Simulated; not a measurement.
# Cr2Au2P2, ωPBEh: a self-consistent calculation at fixed positions

Program: an electronic-structure code (development build), plane waves with its own PAW datasets. The cell is a known structure type with other elements put in, at an estimated volume. It was generated, and needn't be a real material.

## Input

Lengths are in Å, energies in eV and positions fractional. Keys for the starting density, mixing and convergence are left out.

```yaml
crystal:
  lattice:
    - [3.862388, 0.0, 0.0]
    - [0.0, 3.862388, 0.0]
    - [0.0, 0.0, 6.302672]
  atoms:
    - { symbol: Cr, position: [0.0, 0.0, 0.0] }
    - { symbol: Cr, position: [0.5, 0.5, 0.0] }
    - { symbol: Au, position: [0.5, 0.0, 0.76] }
    - { symbol: Au, position: [0.0, 0.5, 0.24] }
    - { symbol: P, position: [0.5, 0.0, 0.24] }
    - { symbol: P, position: [0.0, 0.5, 0.76] }
kpoints:
  mp_grid: { grid: [3, 3, 2], shift: [0, 0, 0] }
magnetization:
  spin_polarized: false
scf:
  occupations: { method: fermi_dirac, width: 0.055 }
hamiltonian:
  pseudopotentials: { kind: paw }
  xc: wpbeh
basis:
  ecutwfc: 420
```

## Result

The hybrid ran on the mesh above. Its free energy and density were then corrected to a 5×5×3 mesh, by adding the change that a PBE run showed between the two meshes.

- Free energy: -34545.5438 eV per cell, -5757.5906 eV per atom (its zero depends on the PAW datasets)
- Valence electrons: 76
- k-points at the start of the run: 6
- Spin: not polarised

Electrons near each atom are the smooth valence density's integral over a sphere (radii in Å: Cr 1.40, Au 1.40, P 1.39). The spheres may overlap, only waves up to 11 Å⁻¹ are summed, and the values aren't ionic charges.

| Atom | Electrons |
|---|---|
| Cr 1 | 14.19 |
| Cr 2 | 14.19 |
| Au 3 | 18.17 |
| Au 4 | 18.17 |
| P 5 | 4.73 |
| P 6 | 4.73 |

Long-wave Fourier components of the smooth valence density, as its integral over the cell times exp(-iG·r), in electrons:

| h k l | d, Å | Re | Im |
|---|---|---|---|
| 0 0 1 | 6.303 | 27.8 | 0.00 |
| 0 1 1 | 3.293 | 0.00 | 20.9 |
| 0 1 -1 | 3.293 | 0.00 | -20.9 |
| 1 0 1 | 3.293 | 0.00 | -20.9 |
| 1 0 -1 | 3.293 | 0.00 | 20.9 |
| 0 0 2 | 3.151 | -8.67 | 0.00 |
| 1 1 0 | 2.731 | -6.62 | 0.00 |
| 1 -1 0 | 2.731 | -6.62 | 0.00 |
| 1 1 1 | 2.506 | 15.0 | 0.00 |
| 1 1 -1 | 2.506 | 15.0 | 0.00 |
| 1 -1 1 | 2.506 | 15.0 | 0.00 |
| 1 -1 -1 | 2.506 | 15.0 | 0.00 |
| 0 1 2 | 2.442 | 0.00 | 2.31 |
| 0 1 -2 | 2.442 | 0.00 | -2.31 |

This state isn't known to be the ground state.
